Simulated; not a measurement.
# B2Pd6Nd2, PBE: a self-consistent calculation at fixed positions

Program: an electronic-structure code (development build), plane waves with its own PAW datasets. The cell is disordered. It was generated, and needn't be a real material.

## Input

Lengths are in Å, energies in eV and positions fractional. Keys for the starting density, mixing and convergence are left out.

```yaml
crystal:
  lattice:
    - [5.473443, -0.316941, 0.115932]
    - [0.504443, 5.867141, -0.039478]
    - [1.287032, 0.203845, 5.206565]
  atoms:
    - { symbol: B, position: [0.045546, 0.332323, 0.583059] }
    - { symbol: B, position: [0.112154, 0.420861, 0.966452] }
    - { symbol: Pd, position: [0.613016, 0.909172, 0.788326] }
    - { symbol: Pd, position: [0.197718, 0.946449, 0.173423] }
    - { symbol: Pd, position: [0.848451, 0.142767, 0.022015] }
    - { symbol: Pd, position: [0.406713, 0.26433, 0.669459] }
    - { symbol: Pd, position: [0.349609, 0.333665, 0.225562] }
    - { symbol: Pd, position: [0.711016, 0.49633, 0.817356] }
    - { symbol: Nd, position: [0.679888, 0.718586, 0.288085] }
    - { symbol: Nd, position: [0.138906, 0.790364, 0.697318] }
kpoints:
  mp_grid: { grid: [4, 3, 4], shift: [0.5, 0.0, 0.5] }
magnetization:
  spin_polarized: false
scf:
  occupations: { method: fermi_dirac }
  lower_state_search: "off"
hamiltonian:
  pseudopotentials: { kind: paw }
  xc: pbe
basis:
  ecutwfc: 420
```

## Result

- Free energy: -56807.6542 eV per cell, -5680.7654 eV per atom (its zero depends on the PAW datasets)
- Energy extrapolated to zero smearing: -56807.0730 eV per cell
- Valence electrons: 142
- k-points at the start of the run: 24
- Spin: not polarised

Electrons near each atom are the smooth valence density's integral over a sphere (radii in Å: B 1.15, Pd 1.40, Nd 1.40). The spheres may overlap, only waves up to 11 Å⁻¹ are summed, and the values aren't ionic charges.

| Atom | Electrons |
|---|---|
| B 1 | 2.59 |
| B 2 | 2.71 |
| Pd 3 | 17.64 |
| Pd 4 | 17.45 |
| Pd 5 | 17.59 |
| Pd 6 | 17.61 |
| Pd 7 | 17.53 |
| Pd 8 | 17.69 |
| Nd 9 | 11.63 |
| Nd 10 | 11.75 |

Long-wave Fourier components of the smooth valence density, as its integral over the cell times exp(-iG·r), in electrons:

| h k l | d, Å | Re | Im |
|---|---|---|---|
| 0 1 0 | 5.880 | 10.3 | -10.1 |
| 1 0 0 | 5.298 | -17.2 | 1.24 |
| 0 0 1 | 5.180 | 21.7 | 12.8 |
| 1 0 1 | 4.296 | -11.7 | 4.40 |
| 0 1 1 | 3.980 | 7.17 | -11.7 |
| 1 1 0 | 3.966 | -2.19 | 0.99 |
| 1 -1 0 | 3.907 | 19.7 | -14.3 |
| 0 1 -1 | 3.801 | 12.9 | -0.68 |
| 1 1 1 | 3.555 | 11.0 | -17.9 |
| 1 -1 1 | 3.388 | -1.95 | -7.11 |
| 1 0 -1 | 3.304 | 28.5 | 22.9 |
| 0 2 0 | 2.940 | -5.66 | 21.6 |
| 1 -1 -1 | 2.906 | -8.13 | 23.9 |
| 1 1 -1 | 2.856 | 17.2 | -3.08 |

This state isn't known to be the ground state.
